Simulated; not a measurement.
# Tl3Lu, RPBE with spin-orbit coupling: a self-consistent calculation at fixed positions

Program: an electronic-structure code (development build), plane waves with its own PAW datasets. The cell is strained, with displaced atoms. It was generated, and needn't be a real material.

## Input

Lengths are in Å, energies in eV and positions fractional. Keys for the starting density, mixing and convergence are left out.

```yaml
crystal:
  lattice:
    - [4.470981, 0.004988, -0.008493]
    - [0.004988, 4.46075, -0.012711]
    - [-0.008493, -0.012711, 4.48552]
  atoms:
    - { symbol: Tl, position: [0.015863, 0.502379, 0.509213] }
    - { symbol: Tl, position: [0.521172, 0.951526, 0.486541] }
    - { symbol: Tl, position: [0.521709, 0.518016, 0.989415] }
    - { symbol: Lu, position: [0.002894, 0.994517, 0.013536] }
kpoints:
  mp_grid: { grid: [4, 4, 4], shift: [0.0, 0.5, 0.0] }
magnetization:
  noncollinear: true
  spin_orbit: true
scf:
  occupations: { method: fermi_dirac, width: 0.0312 }
hamiltonian:
  pseudopotentials: { kind: paw_fr }
  xc: rpbe
basis:
  ecutwfc: 420
```

## Result

- Free energy: -49245.7503 eV per cell, -12311.4376 eV per atom (its zero depends on the PAW datasets)
- Energy extrapolated to zero smearing: -49245.7463 eV per cell
- Valence electrons: 64
- k-points at the start of the run: 32
- Spin: spinor wavefunctions, with every site's spin moment under 0.01 μB

Electrons near each atom are the smooth valence density's integral over a sphere (radii in Å: Tl 1.40, Lu 1.40). The spheres may overlap, only waves up to 11 Å⁻¹ are summed, and the values aren't ionic charges.

| Atom | Electrons |
|---|---|
| Tl 1 | 11.51 |
| Tl 2 | 11.51 |
| Tl 3 | 11.52 |
| Lu 4 | 22.91 |

Long-wave Fourier components of the smooth valence density, as its integral over the cell times exp(-iG·r), in electrons:

| h k l | d, Å | Re | Im |
|---|---|---|---|
| 0 0 1 | 4.485 | 11.0 | -1.38 |
| 1 0 0 | 4.471 | 11.2 | 1.25 |
| 0 1 0 | 4.461 | 10.6 | 4.77 |
| 1 0 -1 | 3.173 | 10.2 | 1.40 |
| 0 1 -1 | 3.172 | 10.5 | 2.16 |
| 1 1 0 | 3.161 | 10.2 | -1.90 |
| 1 0 1 | 3.161 | 10.3 | -0.51 |
| 1 -1 0 | 3.154 | 11.0 | 2.61 |
| 0 1 1 | 3.154 | 10.8 | -3.83 |
| 1 1 -1 | 2.592 | 32.5 | -0.04 |
| 1 -1 1 | 2.582 | 32.2 | -4.69 |
| 1 -1 -1 | 2.579 | 31.9 | -3.02 |
| 1 1 1 | 2.576 | 32.3 | -1.64 |
| 0 0 2 | 2.243 | 27.5 | -1.50 |

This state isn't known to be the ground state.
